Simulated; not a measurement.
# ReTmO6Ba2, r2SCAN: a self-consistent calculation at fixed positions

Program: an electronic-structure code (development build), plane waves with its own PAW datasets. The cell is a slab in vacuum. It was generated, and needn't be a real material.

## Input

Lengths are in Å, energies in eV and positions fractional. Keys for the starting density, mixing and convergence are left out.

```yaml
crystal:
  lattice:
    - [10.223749, 0.0, 0.0]
    - [-1.776765, -5.679161, 0.0]
    - [0.0, 0.0, 10.066189]
  atoms:
    - { symbol: Re, position: [0.38285, 0.740768, 0.220063] }
    - { symbol: Tm, position: [0.660141, 0.390856, 0.092185] }
    - { symbol: O, position: [0.811949, 0.224726, 0.027439] }
    - { symbol: O, position: [0.52577, 0.070214, 0.162275] }
    - { symbol: O, position: [0.529721, 0.579162, 0.154705] }
    - { symbol: O, position: [0.802383, 0.718943, 0.024263] }
    - { symbol: O, position: [0.022315, 0.081243, 0.157414] }
    - { symbol: O, position: [0.310198, 0.718664, 0.040688] }
    - { symbol: Ba, position: [0.036932, 0.581374, 0.162549] }
    - { symbol: Ba, position: [0.315435, 0.225348, 0.025872] }
kpoints:
  mp_grid: { grid: [2, 3, 1], shift: [0.0, 0.0, 0.0] }
magnetization:
  spin_polarized: false
scf:
  occupations: { method: cold, width: 0.0357 }
  lower_state_search: standard
hamiltonian:
  pseudopotentials: { kind: paw }
  xc: r2scan
basis:
  ecutwfc: 500
```

## Result

- Free energy: -39133.4928 eV per cell, -3913.3493 eV per atom (its zero depends on the PAW datasets)
- Energy extrapolated to zero smearing: -39133.4913 eV per cell
- Valence electrons: 94
- k-points at the start of the run: 4
- Spin: not polarised

Electrons near each atom are the smooth valence density's integral over a sphere (radii in Å: Re 1.40, Tm 1.40, O 0.95, Ba 1.40). The spheres may overlap, only waves up to 11 Å⁻¹ are summed, and the values aren't ionic charges.

| Atom | Electrons |
|---|---|
| Re 1 | 13.39 |
| Tm 2 | 21.14 |
| O 3 | 5.39 |
| O 4 | 5.57 |
| O 5 | 5.59 |
| O 6 | 5.38 |
| O 7 | 5.34 |
| O 8 | 5.59 |
| Ba 9 | 7.29 |
| Ba 10 | 7.29 |

Long-wave Fourier components of the smooth valence density, as its integral over the cell times exp(-iG·r), in electrons:

| h k l | d, Å | Re | Im |
|---|---|---|---|
| 0 0 1 | 10.066 | 61.6 | -53.2 |
| 1 0 0 | 9.757 | -20.5 | 6.28 |
| 1 0 1 | 7.006 | -11.7 | 26.2 |
| 1 0 -1 | 7.006 | -10.6 | -2.68 |
| 1 -1 0 | 5.704 | -10.2 | -10.1 |
| 0 1 0 | 5.679 | -16.9 | -0.72 |
| 0 0 2 | 5.033 | 8.80 | -51.7 |
| 1 -1 1 | 4.963 | -3.66 | -4.52 |
| 1 -1 -1 | 4.963 | -1.63 | -23.7 |
| 0 1 1 | 4.946 | -7.93 | 0.74 |
| 0 1 -1 | 4.946 | -18.3 | -17.6 |
| 2 0 0 | 4.879 | -2.50 | 1.60 |
| 1 0 2 | 4.473 | 13.5 | 26.2 |
| 1 0 -2 | 4.473 | -7.86 | 1.09 |

This state isn't known to be the ground state.
